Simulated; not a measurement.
# Rb4NbSe7Ag, r2SCAN: a self-consistent calculation at fixed positions

Program: an electronic-structure code (development build), plane waves with its own PAW datasets. The system is an isolated atom, molecule or cluster in a periodic box.

## Input

Lengths are in Å, energies in eV and positions fractional. Keys for the starting density, mixing and convergence are left out.

```yaml
crystal:
  lattice:
    - [14.491783, 0.0, 0.0]
    - [0.0, 14.491783, 0.0]
    - [0.0, 0.0, 14.491783]
  atoms:
    - { symbol: Rb, position: [0.696424152, 0.35649724, 0.474044131] }
    - { symbol: Nb, position: [0.596817584, 0.59582806, 0.595001875] }
    - { symbol: Se, position: [0.394815464, 0.452325301, 0.265888236] }
    - { symbol: Se, position: [0.693635168, 0.691656121, 0.5] }
    - { symbol: Se, position: [0.5, 0.5, 0.5] }
    - { symbol: Se, position: [0.693635168, 0.5, 0.69000375] }
    - { symbol: Se, position: [0.5, 0.691656121, 0.69000375] }
    - { symbol: Ag, position: [0.397604448, 0.59582806, 0.595001875] }
    - { symbol: Rb, position: [0.596817584, 0.59582806, 0.291844105] }
    - { symbol: Rb, position: [0.29799788, 0.35649724, 0.474044131] }
    - { symbol: Rb, position: [0.497211016, 0.35649724, 0.71595962] }
    - { symbol: Se, position: [0.295208897, 0.691656121, 0.5] }
    - { symbol: Se, position: [0.295208897, 0.5, 0.69000375] }
kpoints:
  mp_grid: { grid: [1, 1, 1], shift: [0.0, 0.0, 0.0] }
magnetization:
  spin_polarized: false
scf:
  occupations: { method: fermi_dirac, width: 0.0679 }
  lower_state_search: "off"
hamiltonian:
  pseudopotentials: { kind: paw }
  xc: r2scan
basis:
  ecutwfc: 500
```

## Result

- Free energy: -63629.9355 eV per cell, -4894.6104 eV per atom (its zero depends on the PAW datasets)
- Energy extrapolated to zero smearing: -63629.7665 eV per cell
- Valence electrons: 180
- k-points at the start of the run: 1
- Spin: not polarised

Electrons near each atom are the smooth valence density's integral over a sphere (radii in Å: Rb 1.40, Nb 1.40, Se 1.40, Ag 1.40). The spheres may overlap, only waves up to 11 Å⁻¹ are summed, and the values aren't ionic charges.

| Atom | Electrons |
|---|---|
| Rb 1 | 7.43 |
| Nb 2 | 11.47 |
| Se 3 | 14.72 |
| Se 4 | 15.02 |
| Se 5 | 15.20 |
| Se 6 | 15.05 |
| Se 7 | 15.08 |
| Ag 8 | 18.30 |
| Rb 9 | 7.44 |
| Rb 10 | 7.44 |
| Rb 11 | 7.44 |
| Se 12 | 14.75 |
| Se 13 | 14.85 |

Long-wave Fourier components of the smooth valence density, as its integral over the cell times exp(-iG·r), in electrons:

| h k l | d, Å | Re | Im |
|---|---|---|---|
| 0 0 1 | 14.492 | -113 | 43.4 |
| 0 1 0 | 14.492 | -128 | 42.8 |
| 1 0 0 | 14.492 | -110 | -10.2 |
| 0 1 1 | 10.247 | 55.6 | -66.2 |
| 0 1 -1 | 10.247 | 94.4 | -5.63 |
| 1 0 1 | 10.247 | 61.8 | -21.8 |
| 1 0 -1 | 10.247 | 67.2 | 29.0 |
| 1 1 0 | 10.247 | 76.9 | -17.7 |
| 1 -1 0 | 10.247 | 83.2 | 36.7 |
| 1 1 1 | 8.367 | -28.9 | 36.8 |
| 1 1 -1 | 8.367 | -67.2 | -1.12 |
| 1 -1 1 | 8.367 | -58.4 | -17.7 |
| 1 -1 -1 | 8.367 | -33.7 | -29.9 |
| 0 0 2 | 7.246 | 8.70 | -49.2 |

This state isn't known to be the ground state.
